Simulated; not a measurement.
# SBeO4, r2SCAN: a self-consistent calculation at fixed positions

Program: an electronic-structure code (development build), plane waves with its own PAW datasets. The cell is strained, with displaced atoms. It was generated, and needn't be a real material.

## Input

Lengths are in Å, energies in eV and positions fractional. Keys for the starting density, mixing and convergence are left out.

```yaml
crystal:
  lattice:
    - [-0.018564, 4.639323, 0.048377]
    - [4.546999, -0.018564, -0.00957]
    - [2.271571, 2.273207, -3.511267]
  atoms:
    - { symbol: S, position: [0.998103, 0.999286, 0.015906] }
    - { symbol: Be, position: [0.732088, 0.210657, 0.534035] }
    - { symbol: O, position: [0.370063, 0.009472, 0.72829] }
    - { symbol: O, position: [0.968765, 0.068392, 0.322554] }
    - { symbol: O, position: [0.897686, 0.217818, 0.738205] }
    - { symbol: O, position: [0.764486, 0.624905, 0.222707] }
kpoints:
  mp_grid: { grid: [5, 5, 5], shift: [0.0, 0.5, 0.0] }
magnetization:
  spin_polarized: false
scf:
  occupations: { method: fermi_dirac }
  lower_state_search: "off"
hamiltonian:
  pseudopotentials: { kind: paw }
  xc: r2scan
basis:
  ecutwfc: 500
```

## Result

- Free energy: -3273.0508 eV per cell, -545.5085 eV per atom (its zero depends on the PAW datasets)
- Energy extrapolated to zero smearing: -3273.0508 eV per cell
- Valence electrons: 32
- k-points at the start of the run: 63
- Spin: not polarised

Electrons near each atom are the smooth valence density's integral over a sphere (radii in Å: S 1.32, Be 1.31, O 0.95). The spheres may overlap, only waves up to 11 Å⁻¹ are summed, and the values aren't ionic charges.

| Atom | Electrons |
|---|---|
| S 1 | 8.53 |
| Be 2 | 5.75 |
| O 3 | 5.90 |
| O 4 | 5.90 |
| O 5 | 6.02 |
| O 6 | 5.90 |

Long-wave Fourier components of the smooth valence density, as the integral over the cell of the density times exp(-iG·r), in electrons:

| h k l | d, Å | Re | Im |
|---|---|---|---|
| 1 0 0 | 3.914 | 9.05 | 6.23 |
| 1 0 1 | 3.840 | 7.50 | -4.59 |
| 0 1 1 | 3.830 | 6.49 | 7.88 |
| 0 1 0 | 3.816 | 10.2 | -4.43 |
| 0 0 1 | 3.530 | -0.23 | 0.40 |
| 1 -1 0 | 3.260 | 3.69 | -0.14 |
| 1 1 1 | 3.234 | 1.83 | -0.03 |
| 1 -1 -1 | 2.416 | 2.45 | 8.08 |
| 1 1 0 | 2.399 | 2.33 | -8.26 |
| 1 -1 1 | 2.374 | -0.35 | -10.6 |
| 1 1 2 | 2.371 | 0.65 | 11.6 |
| 2 0 1 | 2.319 | -5.82 | -0.01 |
| 0 2 1 | 2.273 | -3.95 | -1.13 |
| 1 0 -1 | 2.117 | -4.47 | 3.29 |

This state isn't known to be the ground state.
